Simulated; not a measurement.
# CrNaSe2, r2SCANh: a self-consistent calculation at fixed positions

Program: an electronic-structure code (development build), plane waves with its own PAW datasets. The cell is a known structure type with other elements put in, at an estimated volume. It was generated, and needn't be a real material.

## Input

Lengths are in Å, energies in eV and positions fractional. Keys for the starting density, mixing and convergence are left out.

```yaml
crystal:
  lattice:
    - [1.795712, 3.110263, 0.0]
    - [-1.795712, 3.110263, 0.0]
    - [-1.795712, 1.036751, 7.102096]
  atoms:
    - { symbol: Cr, position: [0.0, 0.0, 0.0], spin: 3.0 }
    - { symbol: Na, position: [0.5, 0.0, 0.5] }
    - { symbol: Se, position: [0.274, 0.452, 0.822] }
    - { symbol: Se, position: [0.726, 0.548, 0.178] }
kpoints:
  mp_grid: { grid: [4, 4, 2], shift: [0, 0, 0] }
magnetization:
  spin_polarized: true
scf:
  occupations: { method: cold, width: 0.1686 }
hamiltonian:
  pseudopotentials: { kind: paw }
  xc: r2scanh
basis:
  ecutwfc: 500
```

## Result

The hybrid ran on the mesh above. Its free energy and density were then corrected to a 6×6×3 mesh, by adding the change that an r2SCAN run showed between the two meshes.

- Free energy: -15830.2697 eV per cell, -3957.5674 eV per atom (its zero depends on the PAW datasets)
- Valence electrons: 55
- k-points at the start of the run: 14
- Spin: collinear
- Total spin moment of the cell: about 3.0 μB

Electrons near each atom are the smooth valence density's integral over a sphere (radii in Å: Cr 1.40, Na 1.40, Se 1.40). The spheres may overlap, only waves up to 11 Å⁻¹ are summed, and the values aren't ionic charges. The spin moments are the program's own, from other spheres that don't overlap.

| Atom | Electrons | Spin moment, μB |
|---|---|---|
| Cr 1 | 13.60 | 2.81 |
| Na 2 | 8.25 | 0.00 |
| Se 3 | 15.34 | -0.06 |
| Se 4 | 15.34 | -0.06 |

Long-wave Fourier components of the smooth valence density, as its integral over the cell times exp(-iG·r), in electrons:

| h k l | d, Å | Re | Im |
|---|---|---|---|
| 0 0 1 | 7.102 | 17.5 | 0.00 |
| 0 0 2 | 3.551 | 2.33 | 0.00 |
| 0 1 1 | 3.078 | -0.52 | 0.00 |
| 1 0 0 | 3.078 | -0.52 | 0.00 |
| 1 1 0 | 3.078 | -0.52 | 0.00 |
| 0 1 0 | 2.986 | -4.90 | 0.00 |
| 1 0 -1 | 2.986 | -4.90 | 0.00 |
| 1 1 1 | 2.986 | -4.90 | 0.00 |
| 0 1 2 | 2.686 | 31.7 | 0.00 |
| 1 0 1 | 2.686 | 31.7 | 0.00 |
| 1 1 -1 | 2.686 | 31.7 | 0.00 |
| 0 1 -1 | 2.512 | -11.0 | 0.00 |
| 1 0 -2 | 2.512 | -11.0 | 0.00 |
| 1 1 2 | 2.512 | -11.0 | 0.00 |

This state isn't known to be the ground state.
